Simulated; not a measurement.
# NdSi2Os2, r2SCAN +U: a self-consistent calculation at fixed positions

Program: an electronic-structure code (development build), plane waves with its own PAW datasets. The cell is a known structure type with other elements put in, then strained and with its atoms displaced. It was generated, and needn't be a real material.

## Input

Lengths are in Å, energies in eV and positions fractional. Keys for the starting density, mixing and convergence are left out.

```yaml
crystal:
  lattice:
    - [0.033275, 4.14355, -0.023624]
    - [4.110719, 0.033275, -0.003909]
    - [2.076854, 2.117762, -5.140674]
  symmetry: { detect: false, time_reversal: true }
  atoms:
    - { symbol: Nd, position: [0.961797, 0.026287, 0.970052] }
    - { symbol: Si, position: [0.372645, 0.363706, 0.219916] }
    - { symbol: Si, position: [0.668693, 0.669434, 0.754184] }
    - { symbol: Os, position: [0.688787, 0.32416, 0.538821] }
    - { symbol: Os, position: [0.2325, 0.745471, 0.475761] }
kpoints:
  mp_grid: { grid: [5, 5, 4], shift: [0.5, 0.5, 0.0] }
magnetization:
  spin_polarized: false
scf:
  occupations: { method: methfessel_paxton, width: 0.0926 }
hamiltonian:
  pseudopotentials: { kind: paw }
  xc: r2scan
  hubbard:
    projectors: all-electron-ortho-atomic
    sites:
      - { species: Nd, l: f, u_eff: 3.68 }
      - { species: Os, l: d, u_eff: 2.51 }
basis:
  ecutwfc: 500
```

## Result

- Free energy: -31410.9899 eV per cell, -6282.1980 eV per atom (its zero depends on the PAW datasets)
- Energy extrapolated to zero smearing: -31410.9896 eV per cell
- Valence electrons: 54
- k-points at the start of the run: 51
- Spin: not polarised

Electrons near each atom are the smooth valence density's integral over a sphere (radii in Å: Nd 1.40, Si 1.40, Os 1.40). The spheres may overlap, only waves up to 11 Å⁻¹ are summed, and the values aren't ionic charges.

| Atom | Electrons |
|---|---|
| Nd 1 | 11.61 |
| Si 2 | 3.72 |
| Si 3 | 4.29 |
| Os 4 | 15.16 |
| Os 5 | 15.19 |

Eigenvalues of the Hubbard occupation matrices (for one spin):

- Nd 1 4f: 0.01 0.01 0.01 0.01 0.01 0.69 0.96
- Os 4 5d: 0.64 0.65 0.74 0.75 0.81
- Os 5 5d: 0.63 0.70 0.72 0.76 0.79

Long-wave Fourier components of the smooth valence density, as its integral over the cell times exp(-iG·r), in electrons:

| h k l | d, Å | Re | Im |
|---|---|---|---|
| 0 0 1 | 5.127 | -14.9 | 3.22 |
| 1 0 1 | 3.857 | 3.14 | 3.45 |
| 1 0 0 | 3.826 | 3.07 | 1.58 |
| 0 1 1 | 3.817 | 14.7 | -2.31 |
| 0 1 0 | 3.813 | 0.93 | 0.02 |
| 1 1 1 | 2.942 | -9.14 | 1.65 |
| 1 -1 0 | 2.895 | -6.92 | -5.04 |
| 1 0 2 | 2.651 | 9.13 | 3.82 |
| 0 1 2 | 2.630 | -3.14 | 4.12 |
| 0 1 -1 | 2.626 | 6.85 | -2.16 |
| 1 0 -1 | 2.622 | 11.4 | 1.59 |
| 0 0 2 | 2.563 | 17.3 | 0.39 |
| 1 1 2 | 2.562 | 18.4 | 1.35 |
| 1 1 0 | 2.541 | 19.7 | 0.90 |

This state isn't known to be the ground state.
